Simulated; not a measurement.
# Hg2Sb4S8, PBE: a self-consistent calculation at fixed positions

Program: an electronic-structure code (development build), plane waves with its own PAW datasets. The cell is a known structure type with other elements put in, then strained and with its atoms displaced. It was generated, and needn't be a real material.

## Input

Lengths are in Å, energies in eV and positions fractional. Keys for the starting density, mixing and convergence are left out.

```yaml
crystal:
  lattice:
    - [0.009962, 5.583939, 5.535477]
    - [5.587509, 0.027208, 5.518231]
    - [5.606129, 5.585313, 0.008588]
  atoms:
    - { symbol: Hg, position: [0.982948, 0.025812, 0.002121] }
    - { symbol: Hg, position: [0.309733, 0.163368, 0.299564] }
    - { symbol: Sb, position: [0.669022, 0.604157, 0.645239] }
    - { symbol: Sb, position: [0.142607, 0.587273, 0.661739] }
    - { symbol: Sb, position: [0.661209, 0.621517, 0.089162] }
    - { symbol: Sb, position: [0.616689, 0.155511, 0.587232] }
    - { symbol: S, position: [0.35922, 0.362506, 0.409338] }
    - { symbol: S, position: [0.427269, 0.852591, 0.875431] }
    - { symbol: S, position: [0.381042, 0.375871, 0.838611] }
    - { symbol: S, position: [0.911599, 0.418717, 0.815602] }
    - { symbol: S, position: [0.786769, 0.440594, 0.369624] }
    - { symbol: S, position: [0.837407, 0.887169, 0.836784] }
    - { symbol: S, position: [0.374142, 0.830686, 0.396755] }
    - { symbol: S, position: [0.85707, 0.848223, 0.397026] }
kpoints:
  mp_grid: { grid: [3, 3, 3], shift: [0.5, 0.0, 0.0] }
magnetization:
  spin_polarized: false
scf:
  occupations: { method: fermi_dirac }
  lower_state_search: "off"
hamiltonian:
  pseudopotentials: { kind: paw }
  xc: pbe
basis:
  ecutwfc: 420
```

## Result

- Free energy: -60778.5932 eV per cell, -4341.3281 eV per atom (its zero depends on the PAW datasets)
- Energy extrapolated to zero smearing: -60778.5378 eV per cell
- Valence electrons: 148
- k-points at the start of the run: 14
- Spin: not polarised

Electrons near each atom are the smooth valence density's integral over a sphere (radii in Å: Hg 1.40, Sb 1.40, S 1.32). The spheres may overlap, only waves up to 11 Å⁻¹ are summed, and the values aren't ionic charges.

| Atom | Electrons |
|---|---|
| Hg 1 | 18.49 |
| Hg 2 | 18.74 |
| Sb 3 | 13.17 |
| Sb 4 | 13.29 |
| Sb 5 | 13.15 |
| Sb 6 | 13.06 |
| S 7 | 5.44 |
| S 8 | 5.32 |
| S 9 | 5.40 |
| S 10 | 5.69 |
| S 11 | 5.47 |
| S 12 | 5.33 |
| S 13 | 5.51 |
| S 14 | 5.35 |

Long-wave Fourier components of the smooth valence density, as its integral over the cell times exp(-iG·r), in electrons:

| h k l | d, Å | Re | Im |
|---|---|---|---|
| 1 1 1 | 6.439 | 0.62 | -9.00 |
| 0 0 1 | 6.426 | -7.38 | 8.13 |
| 1 0 0 | 6.424 | -7.33 | 8.76 |
| 0 1 0 | 6.398 | -0.29 | -0.93 |
| 0 1 1 | 5.592 | 0.09 | -7.59 |
| 1 0 1 | 5.571 | 6.86 | 13.6 |
| 1 1 0 | 5.522 | -7.77 | -3.04 |
| 1 1 2 | 3.957 | 29.2 | -8.02 |
| 1 -1 0 | 3.937 | 25.2 | -13.3 |
| 1 0 -1 | 3.932 | 30.5 | -0.36 |
| 2 1 1 | 3.931 | 31.0 | -1.97 |
| 1 2 1 | 3.926 | 28.7 | 6.13 |
| 0 1 -1 | 3.913 | 24.8 | 22.3 |
| 0 1 2 | 3.372 | 27.6 | 22.8 |

This state isn't known to be the ground state.
